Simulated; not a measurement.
# K2ScF6Na, a composed functional: a self-consistent calculation at fixed positions

Program: an electronic-structure code (development build), plane waves with its own PAW datasets. The cell is a known structure type with other elements put in, at an estimated volume, with no exact symmetry. It was generated, and needn't be a real material.

## Input

Lengths are in Å, energies in eV and positions fractional. Keys for the starting density, mixing and convergence are left out.

```yaml
crystal:
  lattice:
    - [-0.00074244, 4.2222507, 4.22649166]
    - [4.21692638, -0.00288231, 4.22863153]
    - [4.21473484, 4.22220001, -0.00069076]
  atoms:
    - { symbol: K, position: [0.255341, 0.251994, 0.259028] }
    - { symbol: K, position: [0.761656, 0.74034, 0.761589] }
    - { symbol: Sc, position: [0.997496, 0.006676, 0.996247] }
    - { symbol: F, position: [0.749214, 0.232202, 0.236687] }
    - { symbol: F, position: [0.225544, 0.766342, 0.252331] }
    - { symbol: F, position: [0.234398, 0.777847, 0.761298] }
    - { symbol: F, position: [0.775955, 0.236898, 0.754975] }
    - { symbol: F, position: [0.246017, 0.235886, 0.755952] }
    - { symbol: F, position: [0.756466, 0.759547, 0.234862] }
    - { symbol: Na, position: [0.505961, 0.483492, 0.50833] }
kpoints:
  mp_grid: { grid: [4, 4, 4], shift: [0.5, 0.5, 0.5] }
magnetization:
  spin_polarized: false
scf:
  occupations: { method: gaussian, width: 0.0369 }
  lower_state_search: "off"
hamiltonian:
  pseudopotentials: { kind: paw }
  xc:
    exchange: { pbe: { weight: 1.0, kappa: 1.024, mu: 0.1496 } }
    correlation: { pbe: { weight: 1.0, beta: 0.0371 } }
basis:
  ecutwfc: 420
```

## Result

- Free energy: -11497.9565 eV per cell, -1149.7956 eV per atom (its zero depends on the PAW datasets)
- Energy extrapolated to zero smearing: -11497.9565 eV per cell
- Valence electrons: 80
- k-points at the start of the run: 32
- Spin: not polarised

Electrons near each atom are the smooth valence density's integral over a sphere (radii in Å: K 1.40, Sc 1.40, F 0.96, Na 1.40). The spheres may overlap, only waves up to 11 Å⁻¹ are summed, and the values aren't ionic charges.

| Atom | Electrons |
|---|---|
| K 1 | 7.80 |
| K 2 | 7.80 |
| Sc 3 | 10.39 |
| F 4 | 6.73 |
| F 5 | 6.71 |
| F 6 | 6.73 |
| F 7 | 6.74 |
| F 8 | 6.73 |
| F 9 | 6.71 |
| Na 10 | 8.58 |

Long-wave Fourier components of the smooth valence density, as its integral over the cell times exp(-iG·r), in electrons:

| h k l | d, Å | Re | Im |
|---|---|---|---|
| 0 1 0 | 4.879 | 4.19 | -1.18 |
| 1 0 0 | 4.875 | 3.98 | 0.41 |
| 0 0 1 | 4.875 | 2.70 | 0.59 |
| 1 1 1 | 4.874 | 4.50 | -0.10 |
| 1 1 0 | 4.228 | 15.1 | 0.65 |
| 1 0 1 | 4.224 | 15.3 | 2.51 |
| 0 1 1 | 4.216 | 15.4 | 1.21 |
| 0 1 -1 | 2.989 | 11.9 | 1.12 |
| 2 1 1 | 2.987 | 12.0 | -0.55 |
| 1 2 1 | 2.986 | 12.5 | -1.23 |
| 1 -1 0 | 2.985 | 12.4 | -2.57 |
| 1 0 -1 | 2.985 | 11.9 | 0.27 |
| 1 1 2 | 2.983 | 12.2 | -0.68 |
| 1 2 0 | 2.550 | 0.61 | -1.51 |

This state isn't known to be the ground state.
